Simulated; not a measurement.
# Pd4La2F8C2, r2SCAN: a self-consistent calculation at fixed positions

Program: an electronic-structure code (development build), plane waves with its own PAW datasets. The cell is a stack of two films. It was generated, and needn't be a real material.

## Input

Lengths are in Å, energies in eV and positions fractional. Keys for the starting density, mixing and convergence are left out.

```yaml
crystal:
  lattice:
    - [6.778258, -0.022197, 0.08459]
    - [1.341221, 4.009839, 0.026346]
    - [0.155313, 0.029129, 12.386373]
  atoms:
    - { symbol: Pd, position: [0.960608, 0.158595, 0.189056] }
    - { symbol: Pd, position: [0.268288, 0.96458, 0.46074] }
    - { symbol: Pd, position: [0.837718, 0.708371, 0.062936] }
    - { symbol: Pd, position: [0.149804, 0.497449, 0.344803] }
    - { symbol: La, position: [0.392609, 0.406262, 0.126792] }
    - { symbol: La, position: [0.678598, 0.239914, 0.399438] }
    - { symbol: F, position: [0.929055, 0.149615, 0.919054] }
    - { symbol: F, position: [0.202258, 0.037412, 0.858329] }
    - { symbol: F, position: [0.708487, 0.977945, 0.661297] }
    - { symbol: F, position: [0.42291, 0.126999, 0.727409] }
    - { symbol: C, position: [0.074629, 0.271114, 0.906919] }
    - { symbol: C, position: [0.585509, 0.858556, 0.69683] }
    - { symbol: F, position: [0.021129, 0.476002, 0.794046] }
    - { symbol: F, position: [0.089612, 0.944005, 0.60748] }
    - { symbol: F, position: [0.612322, 0.693263, 0.782226] }
    - { symbol: F, position: [0.518424, 0.734798, 0.602224] }
kpoints:
  mp_grid: { grid: [3, 5, 2], shift: [0.5, 0.5, 0.5] }
magnetization:
  spin_polarized: false
scf:
  occupations: { method: fermi_dirac, width: 0.0947 }
  lower_state_search: "off"
hamiltonian:
  pseudopotentials: { kind: paw }
  xc: r2scan
basis:
  ecutwfc: 500
```

## Result

- Free energy: -47442.8245 eV per cell, -2965.1765 eV per atom (its zero depends on the PAW datasets)
- Energy extrapolated to zero smearing: -47442.7521 eV per cell
- Valence electrons: 158
- k-points at the start of the run: 15
- Spin: not polarised

Electrons near each atom are the smooth valence density's integral over a sphere (radii in Å: Pd 1.40, La 1.40, F 0.96, C 1.06). The spheres may overlap, only waves up to 11 Å⁻¹ are summed, and the values aren't ionic charges.

| Atom | Electrons |
|---|---|
| Pd 1 | 17.07 |
| Pd 2 | 17.05 |
| Pd 3 | 17.00 |
| Pd 4 | 17.12 |
| La 5 | 8.00 |
| La 6 | 8.00 |
| F 7 | 7.00 |
| F 8 | 7.03 |
| F 9 | 7.10 |
| F 10 | 6.91 |
| C 11 | 5.68 |
| C 12 | 7.04 |
| F 13 | 6.70 |
| F 14 | 6.61 |
| F 15 | 6.98 |
| F 16 | 6.83 |

Long-wave Fourier components of the smooth valence density, as its integral over the cell times exp(-iG·r), in electrons:

| h k l | d, Å | Re | Im |
|---|---|---|---|
| 0 0 1 | 12.383 | -5.16 | -5.93 |
| 1 0 0 | 6.434 | 23.7 | -8.94 |
| 0 0 2 | 6.192 | -7.18 | -1.81 |
| 1 0 1 | 5.762 | 15.6 | 3.39 |
| 1 0 -1 | 5.658 | 27.2 | 45.0 |
| 1 0 2 | 4.512 | 25.9 | 6.84 |
| 1 0 -2 | 4.413 | -26.6 | -12.2 |
| 0 0 3 | 4.128 | -4.55 | -22.3 |
| 1 1 0 | 4.019 | -12.1 | -17.5 |
| 0 1 0 | 4.014 | 17.0 | -1.92 |
| 1 1 1 | 3.844 | 6.91 | -11.2 |
| 0 1 1 | 3.824 | -26.3 | 11.7 |
| 0 1 -1 | 3.813 | 0.08 | -23.3 |
| 1 1 -1 | 3.802 | -23.4 | 15.9 |

This state isn't known to be the ground state.
